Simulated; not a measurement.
# Li2Tm4O8, PBE: a self-consistent calculation at fixed positions

Program: an electronic-structure code (development build), plane waves with its own PAW datasets. The cell is a slab in vacuum. It was generated, and needn't be a real material.

## Input

Lengths are in Å, energies in eV and positions fractional. Keys for the starting density, mixing and convergence are left out.

```yaml
crystal:
  lattice:
    - [6.657987, 0.0, 0.0]
    - [-2.968671, 5.706249, 0.0]
    - [0.0, 0.0, 17.220145]
  atoms:
    - { symbol: Li, position: [0.969003, 0.028473, 0.017977] }
    - { symbol: Li, position: [0.633212, 0.356361, 0.096227] }
    - { symbol: Tm, position: [0.611477, 0.832941, 0.204697] }
    - { symbol: Tm, position: [0.116388, 0.832933, 0.202333] }
    - { symbol: Tm, position: [0.29522, 0.685227, 0.057005] }
    - { symbol: Tm, position: [0.105706, 0.338816, 0.201798] }
    - { symbol: O, position: [0.990178, 0.52458, 0.134975] }
    - { symbol: O, position: [0.787737, 0.1589, 0.269247] }
    - { symbol: O, position: [0.271434, 0.673707, 0.263251] }
    - { symbol: O, position: [0.778083, 0.702621, 0.270652] }
    - { symbol: O, position: [0.431573, 0.531478, 0.13388] }
    - { symbol: O, position: [0.224873, 0.156539, 0.271589] }
    - { symbol: O, position: [0.436356, 0.971704, 0.133851] }
    - { symbol: O, position: [0.958568, 0.018919, 0.142532] }
kpoints:
  mp_grid: { grid: [3, 3, 1], shift: [0.0, 0.5, 0.0] }
magnetization:
  spin_polarized: false
scf:
  occupations: { method: fermi_dirac }
  lower_state_search: "off"
hamiltonian:
  pseudopotentials: { kind: paw }
  xc: pbe
basis:
  ecutwfc: 420
```

## Result

- Free energy: -56598.4946 eV per cell, -4042.7496 eV per atom (its zero depends on the PAW datasets)
- Energy extrapolated to zero smearing: -56597.7904 eV per cell
- Valence electrons: 146
- k-points at the start of the run: 5
- Spin: not polarised

Electrons near each atom are the smooth valence density's integral over a sphere (radii in Å: Li 1.40, Tm 1.40, O 0.95). The spheres may overlap, only waves up to 11 Å⁻¹ are summed, and the values aren't ionic charges.

| Atom | Electrons |
|---|---|
| Li 1 | 2.37 |
| Li 2 | 2.50 |
| Tm 3 | 21.33 |
| Tm 4 | 21.33 |
| Tm 5 | 21.23 |
| Tm 6 | 21.43 |
| O 7 | 5.73 |
| O 8 | 5.43 |
| O 9 | 5.64 |
| O 10 | 5.47 |
| O 11 | 5.70 |
| O 12 | 5.47 |
| O 13 | 5.69 |
| O 14 | 5.67 |

Long-wave Fourier components of the smooth valence density, as its integral over the cell times exp(-iG·r), in electrons:

| h k l | d, Å | Re | Im |
|---|---|---|---|
| 0 0 1 | 17.220 | 58.7 | -117 |
| 0 0 2 | 8.610 | -60.2 | -71.1 |
| 1 0 0 | 5.907 | 13.7 | -33.0 |
| 0 0 3 | 5.740 | -46.9 | 25.7 |
| 0 1 0 | 5.706 | 4.16 | 37.2 |
| 1 -1 0 | 5.591 | -11.7 | 36.5 |
| 1 0 1 | 5.587 | -19.6 | -37.3 |
| 1 0 -1 | 5.587 | 20.4 | -7.07 |
| 0 1 1 | 5.417 | 20.5 | 14.1 |
| 0 1 -1 | 5.417 | -29.1 | 29.3 |
| 1 -1 1 | 5.318 | 13.2 | 21.1 |
| 1 -1 -1 | 5.318 | -40.3 | 15.1 |
| 1 0 2 | 4.871 | -38.3 | -7.06 |
| 1 0 -2 | 4.871 | 3.55 | 1.56 |

This state isn't known to be the ground state.
